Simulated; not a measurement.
# I3F6Tl, PBE: a self-consistent calculation at fixed positions

Program: an electronic-structure code (development build), plane waves with its own PAW datasets. The cell is a slab in vacuum. It was generated, and needn't be a real material.

## Input

Lengths are in Å, energies in eV and positions fractional. Keys for the starting density, mixing and convergence are left out.

```yaml
crystal:
  lattice:
    - [6.777061, 0.0, 0.0]
    - [-0.07349, 6.678973, 0.0]
    - [0.0, 0.0, 18.27023622]
  atoms:
    - { symbol: I, position: [0.567036, 0.581504, 0.4090144] }
    - { symbol: F, position: [0.863142, 0.302492, 0.41156135] }
    - { symbol: F, position: [0.27958, 0.873073, 0.4100265] }
    - { symbol: I, position: [0.56168, 0.088693, 0.53962984] }
    - { symbol: I, position: [0.058562, 0.591104, 0.5381325] }
    - { symbol: F, position: [0.205969, 0.220117, 0.47971492] }
    - { symbol: F, position: [0.709956, 0.736552, 0.58178216] }
    - { symbol: F, position: [0.414087, 0.456411, 0.5909856] }
    - { symbol: F, position: [0.926796, 0.931917, 0.48641463] }
    - { symbol: Tl, position: [0.06253, 0.070974, 0.40993597] }
kpoints:
  mp_grid: { grid: [3, 3, 1], shift: [0.0, 0.5, 0.0] }
magnetization:
  spin_polarized: false
scf:
  occupations: { method: fermi_dirac }
hamiltonian:
  pseudopotentials: { kind: paw }
  xc: pbe
basis:
  ecutwfc: 420
```

## Result

- Free energy: -38820.5375 eV per cell, -3882.0538 eV per atom (its zero depends on the PAW datasets)
- Energy extrapolated to zero smearing: -38820.3483 eV per cell
- Valence electrons: 106
- k-points at the start of the run: 5
- Spin: not polarised

Electrons near each atom are the smooth valence density's integral over a sphere (radii in Å: I 1.40, F 0.96, Tl 1.40). The spheres may overlap, only waves up to 11 Å⁻¹ are summed, and the values aren't ionic charges.

| Atom | Electrons |
|---|---|
| I 1 | 14.81 |
| F 2 | 6.62 |
| F 3 | 6.65 |
| I 4 | 14.66 |
| I 5 | 14.65 |
| F 6 | 6.74 |
| F 7 | 6.46 |
| F 8 | 6.45 |
| F 9 | 6.72 |
| Tl 10 | 11.88 |

Long-wave Fourier components of the smooth valence density, as its integral over the cell times exp(-iG·r), in electrons:

| h k l | d, Å | Re | Im |
|---|---|---|---|
| 0 0 1 | 18.270 | -94.7 | -9.30 |
| 0 0 2 | 9.135 | 65.2 | 13.4 |
| 1 0 0 | 6.777 | -0.02 | 0.29 |
| 0 1 0 | 6.679 | -0.33 | 2.35 |
| 1 0 1 | 6.354 | -3.08 | -4.36 |
| 1 0 -1 | 6.354 | 0.47 | 4.50 |
| 0 1 1 | 6.273 | -3.13 | -5.41 |
| 0 1 -1 | 6.273 | 1.30 | 2.31 |
| 0 0 3 | 6.090 | -28.4 | -9.90 |
| 1 0 2 | 5.443 | 7.98 | 6.67 |
| 1 0 -2 | 5.443 | 1.34 | -8.71 |
| 0 1 2 | 5.392 | 8.17 | 6.13 |
| 0 1 -2 | 5.392 | -0.06 | -7.15 |
| 1 -1 0 | 4.783 | 10.7 | -0.86 |

This state isn't known to be the ground state.
